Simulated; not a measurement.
# GdSnPd2, PBE: a self-consistent calculation at fixed positions

Program: an electronic-structure code (development build), plane waves with its own PAW datasets. The cell is a known structure type with other elements put in, then strained and with its atoms displaced. It was generated, and needn't be a real material.

## Input

Lengths are in Å, energies in eV and positions fractional. Keys for the starting density, mixing and convergence are left out.

```yaml
crystal:
  lattice:
    - [0.032563, 3.425509, 3.310791]
    - [3.377476, 0.004836, 3.338519]
    - [3.372014, 3.447774, 0.010298]
  atoms:
    - { symbol: Gd, position: [0.50027, 0.51275, 0.480087] }
    - { symbol: Sn, position: [0.998951, 0.999288, 0.00343] }
    - { symbol: Pd, position: [0.233511, 0.243629, 0.255225] }
    - { symbol: Pd, position: [0.750922, 0.753704, 0.742524] }
kpoints:
  mp_grid: { grid: [5, 5, 5], shift: [0.0, 0.0, 0.0] }
magnetization:
  spin_polarized: false
scf:
  occupations: { method: fermi_dirac }
  lower_state_search: "off"
hamiltonian:
  pseudopotentials: { kind: paw }
  xc: pbe
basis:
  ecutwfc: 420
```

## Result

- Free energy: -29298.1223 eV per cell, -7324.5306 eV per atom (its zero depends on the PAW datasets)
- Energy extrapolated to zero smearing: -29297.6967 eV per cell
- Valence electrons: 68
- k-points at the start of the run: 63
- Spin: not polarised

Electrons near each atom are the smooth valence density's integral over a sphere (radii in Å: Gd 1.40, Sn 1.40, Pd 1.40). The spheres may overlap, only waves up to 11 Å⁻¹ are summed, and the values aren't ionic charges.

| Atom | Electrons |
|---|---|
| Gd 1 | 16.00 |
| Sn 2 | 12.32 |
| Pd 3 | 17.33 |
| Pd 4 | 17.33 |

Long-wave Fourier components of the smooth valence density, as its integral over the cell times exp(-iG·r), in electrons:

| h k l | d, Å | Re | Im |
|---|---|---|---|
| 1 1 1 | 3.909 | -4.12 | -0.74 |
| 0 1 0 | 3.902 | -1.93 | 1.07 |
| 0 0 1 | 3.893 | -3.85 | -1.81 |
| 1 0 0 | 3.859 | -1.32 | 0.16 |
| 1 0 1 | 3.434 | -4.97 | -0.13 |
| 0 1 1 | 3.358 | -4.91 | -0.03 |
| 1 1 0 | 3.319 | -4.79 | -2.28 |
| 1 1 2 | 2.411 | 33.7 | 2.56 |
| 0 1 -1 | 2.393 | 33.4 | -1.51 |
| 1 -1 0 | 2.391 | 33.5 | 1.43 |
| 2 1 1 | 2.380 | 33.2 | 2.42 |
| 1 2 1 | 2.374 | 33.2 | 1.01 |
| 1 0 -1 | 2.347 | 32.7 | -0.09 |
| 1 0 2 | 2.065 | -0.90 | -1.88 |

This state isn't known to be the ground state.
